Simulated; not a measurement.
# CoCl2, HSE06: a self-consistent calculation at fixed positions

Program: an electronic-structure code (development build), plane waves with its own PAW datasets. The cell matches entry 9014719 of the Crystallography Open Database, at 0.985 times its volume per atom.

## Input

Lengths are in Å, energies in eV and positions fractional. Keys for the starting density, mixing and convergence are left out.

```yaml
crystal:
  lattice:
    - [1.76762718, 1.02053729, 5.75742987]
    - [-1.76762718, 1.02053729, 5.75742987]
    - [0.0, -2.04108453, 5.75742987]
  atoms:
    - { symbol: Co, position: [0.0, 0.0, 0.0], spin: 3.0 }
    - { symbol: Cl, position: [0.58913, 0.58914, 0.58913] }
    - { symbol: Cl, position: [0.41087, 0.41086, 0.41087] }
kpoints:
  mp_grid: { grid: [6, 6, 6], shift: [0, 0, 0] }
magnetization:
  spin_polarized: true
scf:
  occupations: { method: fermi_dirac }
hamiltonian:
  pseudopotentials: { kind: paw }
  xc: hse06
basis:
  ecutwfc: 420
```

## Result

- Free energy: -7288.0112 eV per cell, -2429.3371 eV per atom (its zero depends on the PAW datasets)
- Energy extrapolated to zero smearing: -7288.0112 eV per cell
- Valence electrons: 31
- k-points at the start of the run: 32
- Spin: collinear
- Total spin moment of the cell: about 3.0 μB

Electrons near each atom are the smooth valence density's integral over a sphere (radii in Å: Co 1.39, Cl 1.28). The spheres may overlap, only waves up to 11 Å⁻¹ are summed, and the values aren't ionic charges. The spin moments are the program's own, from other spheres that don't overlap.

| Atom | Electrons | Spin moment, μB |
|---|---|---|
| Co 1 | 16.13 | 2.68 |
| Cl 2 | 6.31 | 0.11 |
| Cl 3 | 6.31 | 0.11 |

Long-wave Fourier components of the smooth valence density, as its integral over the cell times exp(-iG·r), in electrons:

| h k l | d, Å | Re | Im |
|---|---|---|---|
| 1 1 1 | 5.757 | 16.5 | 0.00 |
| 0 0 1 | 3.015 | 6.43 | 0.00 |
| 0 1 0 | 3.015 | 6.43 | 0.00 |
| 1 0 0 | 3.015 | 6.43 | 0.00 |
| 1 0 1 | 2.886 | 15.0 | 0.00 |
| 0 1 1 | 2.886 | 15.0 | 0.00 |
| 1 1 0 | 2.886 | 15.0 | 0.00 |
| 2 2 2 | 2.879 | 5.81 | 0.00 |
| 1 1 2 | 2.498 | 8.01 | 0.00 |
| 2 1 1 | 2.498 | 8.01 | 0.00 |
| 1 2 1 | 2.498 | 8.01 | 0.00 |
| 2 1 2 | 2.291 | 14.6 | 0.00 |
| 2 2 1 | 2.291 | 14.6 | 0.00 |
| 1 2 2 | 2.291 | 14.6 | 0.00 |

This state isn't known to be the ground state.
